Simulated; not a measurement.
# Bi4Pr2Au2, PBE: a self-consistent calculation at fixed positions

Program: an electronic-structure code (development build), plane waves with its own PAW datasets. The cell matches entry 1561801 of the Crystallography Open Database, at 0.971 times its volume per atom.

## Input

Lengths are in Å, energies in eV and positions fractional. Keys for the starting density, mixing and convergence are left out.

```yaml
crystal:
  lattice:
    - [4.57533783, 0.0, 0.0]
    - [0.0, 4.57533783, 0.0]
    - [0.0, 0.0, 9.76579054]
  atoms:
    - { symbol: Bi, position: [0.25, 0.25, 0.81824] }
    - { symbol: Bi, position: [0.75, 0.75, 0.18176] }
    - { symbol: Pr, position: [0.75, 0.75, 0.7625] }
    - { symbol: Pr, position: [0.25, 0.25, 0.2375] }
    - { symbol: Bi, position: [0.75, 0.25, 0.5] }
    - { symbol: Bi, position: [0.25, 0.75, 0.5] }
    - { symbol: Au, position: [0.75, 0.25, 0.0] }
    - { symbol: Au, position: [0.25, 0.75, 0.0] }
kpoints:
  mp_grid: { grid: [4, 4, 2], shift: [0.0, 0.0, 0.5] }
magnetization:
  spin_polarized: true
scf:
  occupations: { method: methfessel_paxton, width: 0.0394 }
hamiltonian:
  pseudopotentials: { kind: paw }
  xc: pbe
basis:
  ecutwfc: 420
```

## Result

- Free energy: -89758.3568 eV per cell, -11219.7946 eV per atom (its zero depends on the PAW datasets)
- Energy extrapolated to zero smearing: -89758.3576 eV per cell
- Valence electrons: 124
- k-points at the start of the run: 16 (the crystal's symmetry wasn't imposed)
- Spin: collinear
- Total spin moment of the cell: about 0.0 μB

Electrons near each atom are the smooth valence density's integral over a sphere (radii in Å: Bi 1.40, Pr 1.40, Au 1.40). The spheres may overlap, only waves up to 11 Å⁻¹ are summed, and the values aren't ionic charges. The spin moments are the program's own, from other spheres that don't overlap.

| Atom | Electrons | Spin moment, μB |
|---|---|---|
| Bi 1 | 12.97 | 0.02 |
| Bi 2 | 12.97 | -0.02 |
| Pr 3 | 10.47 | -2.17 |
| Pr 4 | 10.47 | 2.17 |
| Bi 5 | 12.90 | -0.01 |
| Bi 6 | 12.90 | 0.01 |
| Au 7 | 17.93 | 0.00 |
| Au 8 | 17.93 | 0.00 |

Long-wave Fourier components of the smooth valence density, as its integral over the cell times exp(-iG·r), in electrons:

| h k l | d, Å | Re | Im |
|---|---|---|---|
| 0 0 1 | 9.766 | 21.7 | 0.00 |
| 0 0 2 | 4.883 | 21.3 | 0.00 |
| 0 1 1 | 4.143 | 2.92 | 0.00 |
| 0 1 -1 | 4.143 | -2.92 | 0.00 |
| 1 0 1 | 4.143 | 2.92 | 0.00 |
| 1 0 -1 | 4.143 | -2.92 | 0.00 |
| 0 1 2 | 3.339 | 11.2 | 0.00 |
| 0 1 -2 | 3.339 | -11.2 | 0.00 |
| 1 0 2 | 3.339 | 11.2 | 0.00 |
| 1 0 -2 | 3.339 | -11.2 | 0.00 |
| 0 0 3 | 3.255 | -11.5 | 0.00 |
| 1 1 0 | 3.235 | 12.7 | 0.00 |
| 1 -1 0 | 3.235 | -12.7 | 0.00 |
| 1 1 1 | 3.071 | 0.11 | 0.00 |

This state isn't known to be the ground state. An open f shell has many self-consistent states, and a run often ends in a higher one.
